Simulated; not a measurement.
# Mn2Sb2S4In2, a composed functional: a self-consistent calculation at fixed positions

Program: an electronic-structure code (development build), plane waves with its own PAW datasets. The cell is a known structure type with other elements put in, at an estimated volume. It was generated, and needn't be a real material.

## Input

Lengths are in Å, energies in eV and positions fractional. Keys for the starting density, mixing and convergence are left out.

```yaml
crystal:
  lattice:
    - [0.0, 3.76586955, 0.0]
    - [6.19462917, -1.88293478, 0.0]
    - [0.16358603, 0.0, -9.37192821]
  atoms:
    - { symbol: Mn, position: [0.0, 0.0, 0.5] }
    - { symbol: Sb, position: [0.291, 0.582, 0.8094] }
    - { symbol: Sb, position: [0.709, 0.418, 0.1906] }
    - { symbol: S, position: [0.924, 0.848, 0.757] }
    - { symbol: S, position: [0.076, 0.152, 0.243] }
    - { symbol: In, position: [0.366, 0.732, 0.4299] }
    - { symbol: In, position: [0.634, 0.268, 0.5701] }
    - { symbol: S, position: [0.36, 0.72, 0.04884] }
    - { symbol: S, position: [0.64, 0.28, 0.95116] }
    - { symbol: Mn, position: [0.0, 0.0, 0.0] }
kpoints:
  mp_grid: { grid: [5, 3, 2], shift: [0.0, 0.0, 0.5] }
magnetization:
  spin_polarized: false
scf:
  occupations: { method: fermi_dirac }
  lower_state_search: "off"
hamiltonian:
  pseudopotentials: { kind: paw }
  xc: { exchange: r2scan, correlation: pbesol }
basis:
  ecutwfc: 500
```

## Result

- Free energy: -35706.1698 eV per cell, -3570.6170 eV per atom (its zero depends on the PAW datasets)
- Energy extrapolated to zero smearing: -35706.0365 eV per cell
- Valence electrons: 110
- k-points at the start of the run: 15
- Spin: not polarised

Electrons near each atom are the smooth valence density's integral over a sphere (radii in Å: Mn 1.40, Sb 1.40, S 1.32, In 1.40). The spheres may overlap, only waves up to 11 Å⁻¹ are summed, and the values aren't ionic charges.

| Atom | Electrons |
|---|---|
| Mn 1 | 14.45 |
| Sb 2 | 13.03 |
| Sb 3 | 13.03 |
| S 4 | 5.41 |
| S 5 | 5.41 |
| In 6 | 11.42 |
| In 7 | 11.42 |
| S 8 | 5.42 |
| S 9 | 5.42 |
| Mn 10 | 14.22 |

Long-wave Fourier components of the smooth valence density, as its integral over the cell times exp(-iG·r), in electrons:

| h k l | d, Å | Re | Im |
|---|---|---|---|
| 0 0 1 | 9.372 | -0.79 | 0.00 |
| 0 1 0 | 6.194 | 6.30 | 0.00 |
| 0 1 1 | 5.209 | -13.8 | 0.00 |
| 0 1 -1 | 5.126 | -0.15 | 0.00 |
| 0 0 2 | 4.686 | 19.8 | 0.00 |
| 0 1 2 | 3.769 | 13.2 | 0.00 |
| 0 1 -2 | 3.706 | 47.1 | 0.00 |
| 1 0 0 | 3.603 | 8.15 | 0.00 |
| 1 -1 0 | 3.603 | 8.15 | 0.00 |
| 1 0 1 | 3.369 | 12.4 | 0.00 |
| 1 -1 -1 | 3.369 | 12.4 | 0.00 |
| 1 0 -1 | 3.357 | -3.20 | 0.00 |
| 1 -1 1 | 3.357 | -3.20 | 0.00 |
| 0 0 3 | 3.124 | -17.7 | 0.00 |

This state isn't known to be the ground state.
